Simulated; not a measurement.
# TiZn3F12K4, PBEsol +U: a self-consistent calculation at fixed positions

Program: an electronic-structure code (development build), plane waves with its own PAW datasets. The cell is a crystal's, with a point defect. It was generated, and needn't be a real material.

## Input

Lengths are in Å, energies in eV and positions fractional. Keys for the starting density, mixing and convergence are left out.

```yaml
crystal:
  lattice:
    - [4.03888748, 4.03888748, 0.0]
    - [-4.03888748, 4.03888748, 0.0]
    - [0.0, 0.0, 8.07777496]
  atoms:
    - { symbol: Ti, position: [0.0, 0.0, 0.0], spin: 1.0 }
    - { symbol: Zn, position: [0.0, 0.0, 0.5] }
    - { symbol: Zn, position: [0.5, 0.5, 0.0] }
    - { symbol: Zn, position: [0.5, 0.5, 0.5] }
    - { symbol: F, position: [0.259105834, 0.740894166, 0.0] }
    - { symbol: F, position: [0.25, 0.75, 0.5] }
    - { symbol: F, position: [0.740894166, 0.259105834, 0.0] }
    - { symbol: F, position: [0.75, 0.25, 0.5] }
    - { symbol: F, position: [0.259105834, 0.259105834, 0.0] }
    - { symbol: F, position: [0.25, 0.25, 0.5] }
    - { symbol: F, position: [0.740894166, 0.740894166, 0.0] }
    - { symbol: F, position: [0.75, 0.75, 0.5] }
    - { symbol: F, position: [0.0, 0.0, 0.259105834] }
    - { symbol: F, position: [0.0, 0.0, 0.740894166] }
    - { symbol: F, position: [0.5, 0.5, 0.25] }
    - { symbol: F, position: [0.5, 0.5, 0.75] }
    - { symbol: K, position: [0.5, 0.0, 0.25] }
    - { symbol: K, position: [0.5, 0.0, 0.75] }
    - { symbol: K, position: [0.0, 0.5, 0.25] }
    - { symbol: K, position: [0.0, 0.5, 0.75] }
kpoints:
  mp_grid: { grid: [3, 3, 3], shift: [0.0, 0.0, 0.0] }
magnetization:
  spin_polarized: true
scf:
  occupations: { method: fermi_dirac }
hamiltonian:
  pseudopotentials: { kind: paw }
  xc: pbesol
  hubbard:
    projectors: all-electron-ortho-atomic
    sites: [{ species: Ti, l: d, u_eff: 3.61 }]
basis:
  ecutwfc: 420
total_charge: 1
```

## Result

- Free energy: -28010.5720 eV per cell, -1400.5286 eV per atom (its zero depends on the PAW datasets)
- Energy extrapolated to zero smearing: -28010.5719 eV per cell
- Valence electrons: 167
- k-points at the start of the run: 6
- Spin: collinear
- Total spin moment of the cell: about 1.0 μB

Electrons near each atom are the smooth valence density's integral over a sphere (radii in Å: Ti 1.40, Zn 1.40, F 0.96, K 1.40). The spheres may overlap, only waves up to 11 Å⁻¹ are summed, and the values aren't ionic charges. The spin moments are the program's own, from other spheres that don't overlap.

| Atom | Electrons | Spin moment, μB |
|---|---|---|
| Ti 1 | 10.76 | 0.76 |
| Zn 2 | 11.78 | 0.00 |
| Zn 3 | 11.97 | 0.00 |
| Zn 4 | 11.63 | 0.00 |
| F 5 | 6.73 | 0.00 |
| F 6 | 6.71 | 0.00 |
| F 7 | 6.73 | 0.00 |
| F 8 | 6.71 | 0.00 |
| F 9 | 6.73 | 0.00 |
| F 10 | 6.71 | 0.00 |
| F 11 | 6.73 | 0.00 |
| F 12 | 6.71 | 0.00 |
| F 13 | 6.72 | -0.01 |
| F 14 | 6.72 | -0.01 |
| F 15 | 6.71 | 0.00 |
| F 16 | 6.71 | 0.00 |
| K 17 | 7.80 | 0.00 |
| K 18 | 7.80 | 0.00 |
| K 19 | 7.80 | 0.00 |
| K 20 | 7.80 | 0.00 |

Eigenvalues of the Hubbard occupation matrices (spin up; spin down):

- Ti 1 3d: 0.09 0.09 0.16 0.19 0.99; 0.06 0.07 0.07 0.15 0.17

Long-wave Fourier components of the smooth valence density, as its integral over the cell times exp(-iG·r), in electrons:

| h k l | d, Å | Re | Im |
|---|---|---|---|
| 0 0 1 | 8.078 | -1.39 | 0.00 |
| 0 1 0 | 5.712 | -2.33 | 0.00 |
| 1 0 0 | 5.712 | -2.33 | 0.00 |
| 0 1 1 | 4.664 | -3.03 | 0.00 |
| 0 1 -1 | 4.664 | -3.03 | 0.00 |
| 1 0 1 | 4.664 | -3.03 | 0.00 |
| 1 0 -1 | 4.664 | -3.03 | 0.00 |
| 0 0 2 | 4.039 | 36.8 | 0.00 |
| 1 1 0 | 4.039 | 36.6 | 0.00 |
| 1 -1 0 | 4.039 | 36.6 | 0.00 |
| 1 1 1 | 3.612 | -1.70 | 0.00 |
| 1 1 -1 | 3.612 | -1.70 | 0.00 |
| 1 -1 1 | 3.612 | -1.70 | 0.00 |
| 1 -1 -1 | 3.612 | -1.70 | 0.00 |

This state isn't known to be the ground state.
